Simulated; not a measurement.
# Au2La2Mg4, r2SCAN: a self-consistent calculation at fixed positions

Program: an electronic-structure code (development build), plane waves with its own PAW datasets. The cell is strained, with displaced atoms. It was generated, and needn't be a real material.

## Input

Lengths are in Å, energies in eV and positions fractional. Keys for the starting density, mixing and convergence are left out.

```yaml
crystal:
  lattice:
    - [4.627244, 0.059848, -0.139757]
    - [2.243337, -5.270282, -0.100565]
    - [0.250358, -0.046808, -8.101906]
  atoms:
    - { symbol: Au, position: [0.755778, 0.515862, 0.757548] }
    - { symbol: Au, position: [0.171625, 0.552559, 0.248314] }
    - { symbol: La, position: [0.040487, 0.90496, 0.768279] }
    - { symbol: La, position: [0.896828, 0.132346, 0.235075] }
    - { symbol: Mg, position: [0.405316, 0.300542, 0.928515] }
    - { symbol: Mg, position: [0.640106, 0.710182, 0.454276] }
    - { symbol: Mg, position: [0.677888, 0.676329, 0.062713] }
    - { symbol: Mg, position: [0.294355, 0.301506, 0.580111] }
kpoints:
  mp_grid: { grid: [4, 4, 3], shift: [0.0, 0.5, 0.5] }
magnetization:
  spin_polarized: false
scf:
  occupations: { method: methfessel_paxton, width: 0.165 }
  lower_state_search: "off"
hamiltonian:
  pseudopotentials: { kind: paw }
  xc: r2scan
basis:
  ecutwfc: 500
```

## Result

- Free energy: -46565.5010 eV per cell, -5820.6876 eV per atom (its zero depends on the PAW datasets)
- Energy extrapolated to zero smearing: -46565.4988 eV per cell
- Valence electrons: 100
- k-points at the start of the run: 24
- Spin: not polarised

Electrons near each atom are the smooth valence density's integral over a sphere (radii in Å: Au 1.40, La 1.40, Mg 1.40). The spheres may overlap, only waves up to 11 Å⁻¹ are summed, and the values aren't ionic charges.

| Atom | Electrons |
|---|---|
| Au 1 | 18.03 |
| Au 2 | 17.93 |
| La 3 | 8.20 |
| La 4 | 8.17 |
| Mg 5 | 9.00 |
| Mg 6 | 8.95 |
| Mg 7 | 9.06 |
| Mg 8 | 8.94 |

Long-wave Fourier components of the smooth valence density, as its integral over the cell times exp(-iG·r), in electrons:

| h k l | d, Å | Re | Im |
|---|---|---|---|
| 0 0 1 | 8.090 | 2.88 | 2.31 |
| 0 1 0 | 5.298 | -31.5 | 5.23 |
| 0 1 1 | 4.459 | 5.90 | -1.07 |
| 0 1 -1 | 4.407 | -8.51 | -0.89 |
| 1 0 0 | 4.277 | 0.90 | 5.25 |
| 1 1 0 | 4.194 | -11.2 | 0.32 |
| 0 0 2 | 4.045 | -18.9 | -0.52 |
| 1 0 1 | 3.864 | -12.9 | -2.24 |
| 1 1 1 | 3.819 | 20.0 | 2.11 |
| 1 0 -1 | 3.703 | 10.2 | 10.3 |
| 1 1 -1 | 3.634 | -10.2 | 3.59 |
| 0 1 2 | 3.235 | 10.4 | -1.12 |
| 0 1 -2 | 3.196 | 12.0 | -2.86 |
| 1 0 2 | 3.018 | -25.3 | -2.70 |

This state isn't known to be the ground state.
